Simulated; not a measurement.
# Th4Pd2, PBE0: a self-consistent calculation at fixed positions

Program: an electronic-structure code (development build), plane waves with its own PAW datasets. The cell matches entry 1524528 of the Crystallography Open Database, at 0.969 times its volume per atom.

## Input

Lengths are in Å, energies in eV and positions fractional. Keys for the starting density, mixing and convergence are left out.

```yaml
crystal:
  lattice:
    - [-3.61795793, 3.61795793, 2.93968358]
    - [3.61795793, -3.61795793, 2.93968358]
    - [3.61795793, 3.61795793, -2.93968358]
  atoms:
    - { symbol: Th, position: [0.6635, 0.1635, 0.827] }
    - { symbol: Th, position: [0.1635, 0.3365, 0.5] }
    - { symbol: Th, position: [0.3365, 0.8365, 0.173] }
    - { symbol: Th, position: [0.8365, 0.6635, 0.5] }
    - { symbol: Pd, position: [0.25, 0.25, 0.0], spin: 0.7 }
    - { symbol: Pd, position: [0.75, 0.75, 0.0], spin: 0.7 }
  symmetry: { detect: false, time_reversal: true }
kpoints:
  mp_grid: { grid: [2, 2, 2], shift: [0, 0, 0] }
magnetization:
  spin_polarized: true
scf:
  occupations: { method: methfessel_paxton, width: 0.0304 }
hamiltonian:
  pseudopotentials: { kind: paw }
  xc: pbe0
basis:
  ecutwfc: 420
```

## Result

The hybrid ran on the mesh above. Its free energy and density were then corrected to a 4×4×4 mesh, by adding the change that a PBE run showed between the two meshes.

- Free energy: -66882.4030 eV per cell, -11147.0672 eV per atom (its zero depends on the PAW datasets)
- Valence electrons: 84
- k-points at the start of the run: 8
- Spin: collinear
- Total spin moment of the cell: about -0.2 μB

Electrons near each atom are the smooth valence density's integral over a sphere (radii in Å: Th 1.40, Pd 1.40). The spheres may overlap, only waves up to 11 Å⁻¹ are summed, and the values aren't ionic charges. The spin moments are the program's own, from other spheres that don't overlap.

| Atom | Electrons | Spin moment, μB |
|---|---|---|
| Th 1 | 8.56 | 0.01 |
| Th 2 | 8.56 | 0.01 |
| Th 3 | 8.56 | 0.00 |
| Th 4 | 8.56 | 0.00 |
| Pd 5 | 17.52 | 0.11 |
| Pd 6 | 17.52 | 0.10 |

Long-wave Fourier components of the smooth valence density, as its integral over the cell times exp(-iG·r), in electrons:

| h k l | d, Å | Re | Im |
|---|---|---|---|
| 0 0 1 | 5.117 | 22.4 | 0.00 |
| 1 -1 0 | 5.117 | 22.4 | 0.00 |
| 1 -1 -1 | 3.618 | 16.9 | 0.00 |
| 1 -1 1 | 3.618 | 16.9 | -0.01 |
| 1 1 -1 | 2.940 | -8.87 | 0.00 |
| 2 -1 -1 | 2.835 | -9.90 | 0.01 |
| 0 1 1 | 2.835 | 9.91 | 0.00 |
| 0 1 -2 | 2.835 | -9.90 | 0.00 |
| 1 0 1 | 2.835 | -9.89 | -0.01 |
| 1 0 -2 | 2.835 | 9.90 | 0.01 |
| 1 -2 0 | 2.835 | -9.91 | 0.00 |
| 1 -2 1 | 2.835 | 9.89 | 0.01 |
| 2 -1 0 | 2.835 | 9.90 | 0.00 |
| 0 0 2 | 2.558 | 22.4 | 0.00 |

This state isn't known to be the ground state.
